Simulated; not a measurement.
# Sm4Cu2, r2SCAN: a self-consistent calculation at fixed positions

Program: an electronic-structure code (development build), plane waves with its own PAW datasets. The cell is a known structure type with other elements put in, at an estimated volume. It was generated, and needn't be a real material.

## Input

Lengths are in Å, energies in eV and positions fractional. Keys for the starting density, mixing and convergence are left out.

```yaml
crystal:
  lattice:
    - [2.65985555, 4.60700289, 0.0]
    - [-2.65985555, 4.60700289, 0.0]
    - [0.0, 0.0, 6.99555468]
  atoms:
    - { symbol: Sm, position: [0.0, 0.0, 0.0] }
    - { symbol: Sm, position: [0.0, 0.0, 0.5] }
    - { symbol: Sm, position: [0.3333, 0.3334, 0.75] }
    - { symbol: Sm, position: [0.6666, 0.6667, 0.25] }
    - { symbol: Cu, position: [0.3333, 0.3334, 0.25] }
    - { symbol: Cu, position: [0.6666, 0.6667, 0.75] }
kpoints:
  mp_grid: { grid: [4, 4, 3], shift: [0.0, 0.0, 0.0] }
magnetization:
  spin_polarized: false
scf:
  occupations: { method: fermi_dirac }
  lower_state_search: standard
hamiltonian:
  pseudopotentials: { kind: paw }
  xc: r2scan
basis:
  ecutwfc: 500
```

## Result

- Free energy: -46274.5586 eV per cell, -7712.4264 eV per atom (its zero depends on the PAW datasets)
- Energy extrapolated to zero smearing: -46274.2719 eV per cell
- Valence electrons: 102
- k-points at the start of the run: 26 (the crystal's symmetry wasn't imposed)
- Spin: not polarised

Electrons near each atom are the smooth valence density's integral over a sphere (radii in Å: Sm 1.40, Cu 1.40). The spheres may overlap, only waves up to 11 Å⁻¹ are summed, and the values aren't ionic charges.

| Atom | Electrons |
|---|---|
| Sm 1 | 13.67 |
| Sm 2 | 13.68 |
| Sm 3 | 13.71 |
| Sm 4 | 13.71 |
| Cu 5 | 18.34 |
| Cu 6 | 18.34 |

Long-wave Fourier components of the smooth valence density, as its integral over the cell times exp(-iG·r), in electrons:

| h k l | d, Å | Re | Im |
|---|---|---|---|
| 0 1 0 | 4.607 | -5.04 | 0.01 |
| 1 0 0 | 4.607 | -5.04 | -0.01 |
| 1 1 0 | 4.607 | -5.02 | 0.00 |
| 0 1 1 | 3.848 | -9.53 | 0.01 |
| 0 1 -1 | 3.848 | 9.53 | 0.01 |
| 1 0 1 | 3.848 | -9.54 | 0.01 |
| 1 0 -1 | 3.848 | 9.53 | 0.02 |
| 1 1 1 | 3.848 | 9.54 | -0.01 |
| 1 1 -1 | 3.848 | -9.54 | -0.01 |
| 0 0 2 | 3.498 | -31.3 | 0.00 |
| 0 1 2 | 2.786 | 38.1 | 0.01 |
| 0 1 -2 | 2.786 | 38.1 | -0.02 |
| 1 0 2 | 2.786 | 38.1 | 0.02 |
| 1 0 -2 | 2.786 | 38.1 | -0.01 |

This state isn't known to be the ground state.
